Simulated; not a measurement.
# As2Ta2Na2, r2SCAN: a self-consistent calculation at fixed positions

Program: an electronic-structure code (development build), plane waves with its own PAW datasets. The cell is a known structure type with other elements put in, then strained and with its atoms displaced. It was generated, and needn't be a real material.

## Input

Lengths are in Å, energies in eV and positions fractional. Keys for the starting density, mixing and convergence are left out.

```yaml
crystal:
  lattice:
    - [4.210883, -0.029427, -0.008411]
    - [-0.029427, 4.344259, -0.087052]
    - [-0.014151, -0.146474, 7.086297]
  atoms:
    - { symbol: As, position: [0.023168, 0.533786, 0.188205] }
    - { symbol: As, position: [0.542173, 0.979741, 0.808388] }
    - { symbol: Ta, position: [0.906972, 0.041229, 0.026683] }
    - { symbol: Ta, position: [0.480134, 0.512891, 0.997428] }
    - { symbol: Na, position: [0.015785, 0.530577, 0.650237] }
    - { symbol: Na, position: [0.47156, 0.038705, 0.351372] }
kpoints:
  mp_grid: { grid: [4, 4, 3], shift: [0.0, 0.5, 0.0] }
magnetization:
  spin_polarized: false
scf:
  occupations: { method: fermi_dirac }
  lower_state_search: "off"
hamiltonian:
  pseudopotentials: { kind: paw }
  xc: r2scan
basis:
  ecutwfc: 500
```

## Result

- Free energy: -32594.5034 eV per cell, -5432.4172 eV per atom (its zero depends on the PAW datasets)
- Energy extrapolated to zero smearing: -32594.4563 eV per cell
- Valence electrons: 74
- k-points at the start of the run: 24
- Spin: not polarised

Electrons near each atom are the smooth valence density's integral over a sphere (radii in Å: As 1.40, Ta 1.40, Na 1.40). The spheres may overlap, only waves up to 11 Å⁻¹ are summed, and the values aren't ionic charges.

| Atom | Electrons |
|---|---|
| As 1 | 14.67 |
| As 2 | 14.71 |
| Ta 3 | 11.68 |
| Ta 4 | 11.49 |
| Na 5 | 8.28 |
| Na 6 | 8.33 |

Long-wave Fourier components of the smooth valence density, as its integral over the cell times exp(-iG·r), in electrons:

| h k l | d, Å | Re | Im |
|---|---|---|---|
| 0 0 1 | 7.082 | 23.0 | -1.57 |
| 0 1 0 | 4.341 | -0.11 | 2.13 |
| 1 0 0 | 4.211 | -1.08 | 3.28 |
| 0 1 -1 | 3.770 | 1.48 | -8.06 |
| 0 1 1 | 3.636 | -2.49 | 8.25 |
| 1 0 -1 | 3.626 | 2.88 | 15.4 |
| 1 0 1 | 3.612 | -4.99 | -5.28 |
| 0 0 2 | 3.541 | -5.40 | -2.68 |
| 1 -1 0 | 3.044 | -21.5 | 6.34 |
| 1 1 0 | 3.002 | -19.8 | 9.75 |
| 1 -1 1 | 2.822 | 5.38 | 8.41 |
| 0 1 -2 | 2.800 | -3.44 | -26.1 |
| 1 1 -1 | 2.795 | 11.2 | 3.85 |
| 1 -1 -1 | 2.771 | 15.1 | 9.09 |

This state isn't known to be the ground state.
